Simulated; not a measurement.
# Sr2Cl4O8, PBE: a self-consistent calculation at fixed positions

Program: an electronic-structure code (development build), plane waves with its own PAW datasets. The cell matches entry 2207380 of the Crystallography Open Database, at 0.970 times its volume per atom.

## Input

Lengths are in Å, energies in eV and positions fractional. Keys for the starting density, mixing and convergence are left out.

```yaml
crystal:
  lattice:
    - [5.92009, 0.0, 0.0]
    - [2.960045, -6.312179, 0.0]
    - [0.0, 0.0, -5.918902]
  atoms:
    - { symbol: Sr, position: [0.25, 0.5, 0.75] }
    - { symbol: Sr, position: [0.75, 0.5, 0.25] }
    - { symbol: Cl, position: [0.5746, 0.8508, 0.75] }
    - { symbol: Cl, position: [0.9254, 0.1492, 0.75] }
    - { symbol: Cl, position: [0.4254, 0.1492, 0.25] }
    - { symbol: Cl, position: [0.0746, 0.8508, 0.25] }
    - { symbol: O, position: [0.489, 0.7106, 0.8995] }
    - { symbol: O, position: [0.011, 0.2894, 0.8995] }
    - { symbol: O, position: [0.6996, 0.2894, 0.6005] }
    - { symbol: O, position: [0.8004, 0.7106, 0.6005] }
    - { symbol: O, position: [0.511, 0.2894, 0.1005] }
    - { symbol: O, position: [0.989, 0.7106, 0.1005] }
    - { symbol: O, position: [0.3004, 0.7106, 0.3995] }
    - { symbol: O, position: [0.1996, 0.2894, 0.3995] }
kpoints:
  mp_grid: { grid: [4, 3, 3], shift: [0.0, 0.0, 0.5] }
magnetization:
  spin_polarized: false
scf:
  occupations: { method: fermi_dirac }
  lower_state_search: "off"
hamiltonian:
  pseudopotentials: { kind: paw }
  xc: pbe
basis:
  ecutwfc: 420
```

## Result

- Free energy: -15937.5082 eV per cell, -1138.3934 eV per atom (its zero depends on the PAW datasets)
- Energy extrapolated to zero smearing: -15937.5082 eV per cell
- Valence electrons: 96
- k-points at the start of the run: 14
- Spin: not polarised

Electrons near each atom are the smooth valence density's integral over a sphere (radii in Å: Sr 1.40, Cl 1.28, O 0.95). The spheres may overlap, only waves up to 11 Å⁻¹ are summed, and the values aren't ionic charges.

| Atom | Electrons |
|---|---|
| Sr 1 | 8.04 |
| Sr 2 | 8.04 |
| Cl 3 | 7.49 |
| Cl 4 | 7.49 |
| Cl 5 | 7.49 |
| Cl 6 | 7.49 |
| O 7 | 5.81 |
| O 8 | 5.81 |
| O 9 | 5.81 |
| O 10 | 5.81 |
| O 11 | 5.81 |
| O 12 | 5.81 |
| O 13 | 5.81 |
| O 14 | 5.81 |

Long-wave Fourier components of the smooth valence density, as its integral over the cell times exp(-iG·r), in electrons:

| h k l | d, Å | Re | Im |
|---|---|---|---|
| 0 1 0 | 6.312 | -13.3 | 0.00 |
| 1 0 1 | 3.973 | -6.26 | 0.00 |
| 1 0 -1 | 3.973 | 6.26 | 0.00 |
| 1 1 1 | 3.973 | 6.26 | 0.00 |
| 1 1 -1 | 3.973 | -6.26 | 0.00 |
| 0 2 0 | 3.156 | -26.1 | 0.00 |
| 1 2 1 | 2.968 | 26.5 | 0.00 |
| 1 2 -1 | 2.968 | -26.5 | 0.00 |
| 1 -1 1 | 2.968 | -26.5 | 0.00 |
| 1 -1 -1 | 2.968 | 26.5 | 0.00 |
| 2 1 0 | 2.960 | 8.46 | 0.00 |
| 0 0 2 | 2.959 | -11.1 | 0.00 |
| 2 0 0 | 2.680 | 1.39 | 0.00 |
| 2 2 0 | 2.680 | 1.39 | 0.00 |

This state isn't known to be the ground state.
